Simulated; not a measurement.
# Y2Ru4Ga4, PBE: a self-consistent calculation at fixed positions

Program: an electronic-structure code (development build), plane waves with its own PAW datasets. The cell is a known structure type with other elements put in, at an estimated volume. It was generated, and needn't be a real material.

## Input

Lengths are in Å, energies in eV and positions fractional. Keys for the starting density, mixing and convergence are left out.

```yaml
crystal:
  lattice:
    - [2.10403084, 6.31209253, -4.82863364]
    - [4.20806168, 0.0, 0.0]
    - [-2.10403084, 2.10403084, 4.82863364]
  atoms:
    - { symbol: "Y", position: [0.0, 0.0, 0.0] }
    - { symbol: "Y", position: [0.5, 0.0, 0.5] }
    - { symbol: Ru, position: [0.125, 0.25, 0.625] }
    - { symbol: Ru, position: [0.625, 0.25, 0.125] }
    - { symbol: Ru, position: [0.375, 0.75, 0.875] }
    - { symbol: Ru, position: [0.875, 0.75, 0.375] }
    - { symbol: Ga, position: [0.3125, 0.375, 0.0625] }
    - { symbol: Ga, position: [0.8125, 0.375, 0.5625] }
    - { symbol: Ga, position: [0.1875, 0.625, 0.4375] }
    - { symbol: Ga, position: [0.6875, 0.625, 0.9375] }
kpoints:
  mp_grid: { grid: [3, 5, 4], shift: [0.0, 0.0, 0.0] }
magnetization:
  spin_polarized: false
scf:
  occupations: { method: tetrahedron }
hamiltonian:
  pseudopotentials: { kind: paw }
  xc: pbe
basis:
  ecutwfc: 420
```

## Result

- Free energy: -46347.6364 eV per cell, -4634.7636 eV per atom (its zero depends on the PAW datasets)
- Valence electrons: 138
- k-points at the start of the run: 31
- Spin: not polarised

Electrons near each atom are the smooth valence density's integral over a sphere (radii in Å: Y 1.40, Ru 1.40, Ga 1.40). The spheres may overlap, only waves up to 11 Å⁻¹ are summed, and the values aren't ionic charges.

| Atom | Electrons |
|---|---|
| Y 1 | 8.84 |
| Y 2 | 8.84 |
| Ru 3 | 15.38 |
| Ru 4 | 15.38 |
| Ru 5 | 15.38 |
| Ru 6 | 15.38 |
| Ga 7 | 12.73 |
| Ga 8 | 12.73 |
| Ga 9 | 12.73 |
| Ga 10 | 12.73 |

Long-wave Fourier components of the smooth valence density, as its integral over the cell times exp(-iG·r), in electrons:

| h k l | d, Å | Re | Im |
|---|---|---|---|
| 1 0 -1 | 4.829 | -36.6 | 0.00 |
| 2 0 0 | 3.858 | -15.6 | 0.00 |
| 1 0 1 | 3.858 | -15.6 | 0.00 |
| 0 1 0 | 3.858 | -15.6 | 0.00 |
| 1 1 -1 | 3.858 | -15.6 | 0.00 |
| 1 -1 1 | 2.975 | 8.17 | 0.00 |
| 2 1 0 | 2.975 | 8.14 | 0.00 |
| 3 0 -1 | 2.557 | 31.9 | 0.00 |
| 0 0 2 | 2.557 | 31.8 | 0.00 |
| 1 -1 -1 | 2.557 | 31.9 | 0.00 |
| 2 1 -2 | 2.557 | 31.9 | 0.00 |
| 2 -1 0 | 2.533 | 40.7 | 0.00 |
| 3 1 -1 | 2.533 | 40.7 | 0.00 |
| 0 1 -2 | 2.533 | 40.7 | 0.00 |

This state isn't known to be the ground state.
